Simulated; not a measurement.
# Fe2C2S6, a composed functional: a self-consistent calculation at fixed positions

Program: an electronic-structure code (development build), plane waves with its own PAW datasets. The cell is a known structure type with other elements put in, at an estimated volume. It was generated, and needn't be a real material.

## Input

Lengths are in Å, energies in eV and positions fractional. Keys for the starting density, mixing and convergence are left out.

```yaml
crystal:
  lattice:
    - [5.48064843, 0.0, 0.0]
    - [-2.74032472, 4.7463879, 0.0]
    - [-2.74032472, 1.58212964, 5.29980256]
  atoms:
    - { symbol: Fe, position: [0.0, 0.0, 0.0] }
    - { symbol: Fe, position: [0.5, 0.5, 0.5] }
    - { symbol: C, position: [0.25, 0.75, 0.75] }
    - { symbol: C, position: [0.75, 0.25, 0.25] }
    - { symbol: S, position: [0.5383, 0.75, 0.75] }
    - { symbol: S, position: [0.25, 0.0383, 0.75] }
    - { symbol: S, position: [0.9617, 0.4617, 0.75] }
    - { symbol: S, position: [0.4617, 0.25, 0.25] }
    - { symbol: S, position: [0.75, 0.9617, 0.25] }
    - { symbol: S, position: [0.0383, 0.5383, 0.25] }
kpoints:
  mp_grid: { grid: [4, 4, 4], shift: [0.0, 0.0, 0.0] }
magnetization:
  spin_polarized: false
scf:
  occupations: { method: fermi_dirac }
  lower_state_search: "off"
hamiltonian:
  pseudopotentials: { kind: paw }
  xc:
    exchange: { pbe: { weight: 1.0, kappa: 0.665, mu: 0.2401 } }
    correlation: pbe
basis:
  ecutwfc: 420
```

## Result

- Free energy: -14897.6741 eV per cell, -1489.7674 eV per atom (its zero depends on the PAW datasets)
- Energy extrapolated to zero smearing: -14897.6122 eV per cell
- Valence electrons: 76
- k-points at the start of the run: 13
- Spin: not polarised

Electrons near each atom are the smooth valence density's integral over a sphere (radii in Å: Fe 1.40, C 1.06, S 1.32). The spheres may overlap, only waves up to 11 Å⁻¹ are summed, and the values aren't ionic charges.

| Atom | Electrons |
|---|---|
| Fe 1 | 15.90 |
| Fe 2 | 15.90 |
| C 3 | 4.94 |
| C 4 | 4.94 |
| S 5 | 5.93 |
| S 6 | 5.93 |
| S 7 | 5.93 |
| S 8 | 5.93 |
| S 9 | 5.93 |
| S 10 | 5.93 |

Long-wave Fourier components of the smooth valence density, as its integral over the cell times exp(-iG·r), in electrons:

| h k l | d, Å | Re | Im |
|---|---|---|---|
| 0 1 1 | 4.075 | 16.5 | 0.00 |
| 1 0 -1 | 4.075 | 16.5 | 0.00 |
| 1 -1 0 | 4.075 | 16.5 | 0.00 |
| 0 1 -1 | 3.047 | 30.5 | 0.00 |
| 1 0 1 | 3.047 | 30.5 | 0.00 |
| 1 -1 -2 | 3.047 | 30.5 | 0.00 |
| 1 1 0 | 2.740 | 19.9 | 0.00 |
| 1 -2 -1 | 2.740 | 19.9 | 0.00 |
| 2 -1 -1 | 2.740 | 19.9 | 0.00 |
| 0 0 2 | 2.650 | 5.14 | 0.00 |
| 1 1 1 | 2.434 | 7.97 | 0.00 |
| 1 1 -1 | 2.434 | -7.97 | 0.00 |
| 1 -2 0 | 2.434 | 7.97 | 0.00 |
| 2 -1 0 | 2.434 | -7.97 | 0.00 |

This state isn't known to be the ground state.
